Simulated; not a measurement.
# Sb2Se2Br2, a composed functional: a self-consistent calculation at fixed positions

Program: an electronic-structure code (development build), plane waves with its own PAW datasets. The cell is a known structure type with other elements put in, then strained and with its atoms displaced. It was generated, and needn't be a real material.

## Input

Lengths are in Å, energies in eV and positions fractional. Keys for the starting density, mixing and convergence are left out.

```yaml
crystal:
  lattice:
    - [7.157365, -0.054976, 0.004306]
    - [0.345735, 5.849926, 3.83814]
    - [-1.104326, -0.921112, 3.735661]
  atoms:
    - { symbol: Sb, position: [0.766752, 0.471934, 0.664013] }
    - { symbol: Sb, position: [0.268985, 0.483499, 0.32578] }
    - { symbol: Se, position: [0.102149, 0.208351, 0.98064] }
    - { symbol: Se, position: [0.879862, 0.771783, 0.035487] }
    - { symbol: Br, position: [0.65482, 0.200773, 0.162029] }
    - { symbol: Br, position: [0.361595, 0.773802, 0.796993] }
kpoints:
  mp_grid: { grid: [3, 3, 5], shift: [0.5, 0.5, 0.5] }
magnetization:
  spin_polarized: false
scf:
  occupations: { method: fermi_dirac, width: 0.0287 }
  lower_state_search: "off"
hamiltonian:
  pseudopotentials: { kind: paw }
  xc: { exchange: slater, correlation: pbe }
basis:
  ecutwfc: 420
```

## Result

- Free energy: -28554.9680 eV per cell, -4759.1613 eV per atom (its zero depends on the PAW datasets)
- Energy extrapolated to zero smearing: -28554.9680 eV per cell
- Valence electrons: 76
- k-points at the start of the run: 23
- Spin: not polarised

Electrons near each atom are the smooth valence density's integral over a sphere (radii in Å: Sb 1.40, Se 1.40, Br 1.40). The spheres may overlap, only waves up to 11 Å⁻¹ are summed, and the values aren't ionic charges.

| Atom | Electrons |
|---|---|
| Sb 1 | 12.85 |
| Sb 2 | 12.76 |
| Se 3 | 14.74 |
| Se 4 | 14.65 |
| Br 5 | 5.99 |
| Br 6 | 5.95 |

Long-wave Fourier components of the smooth valence density, as its integral over the cell times exp(-iG·r), in electrons:

| h k l | d, Å | Re | Im |
|---|---|---|---|
| 1 0 0 | 6.818 | 15.2 | 1.68 |
| 0 1 0 | 6.606 | -17.4 | -3.02 |
| 1 1 0 | 5.111 | -5.49 | -1.36 |
| 1 -1 0 | 4.447 | 11.6 | 1.11 |
| 0 1 1 | 3.750 | 13.2 | 0.62 |
| 1 0 -1 | 3.704 | 25.7 | 0.45 |
| 1 -1 -1 | 3.665 | 4.46 | 5.80 |
| 0 0 1 | 3.634 | 17.0 | -1.09 |
| 2 0 0 | 3.409 | -16.5 | 4.86 |
| 0 2 0 | 3.303 | -8.87 | 1.61 |
| 2 1 0 | 3.216 | -8.65 | -5.07 |
| 1 2 0 | 3.148 | -16.9 | -3.45 |
| 1 1 1 | 3.004 | 13.2 | 1.24 |
| 0 2 1 | 2.983 | -31.4 | -5.49 |

This state isn't known to be the ground state.
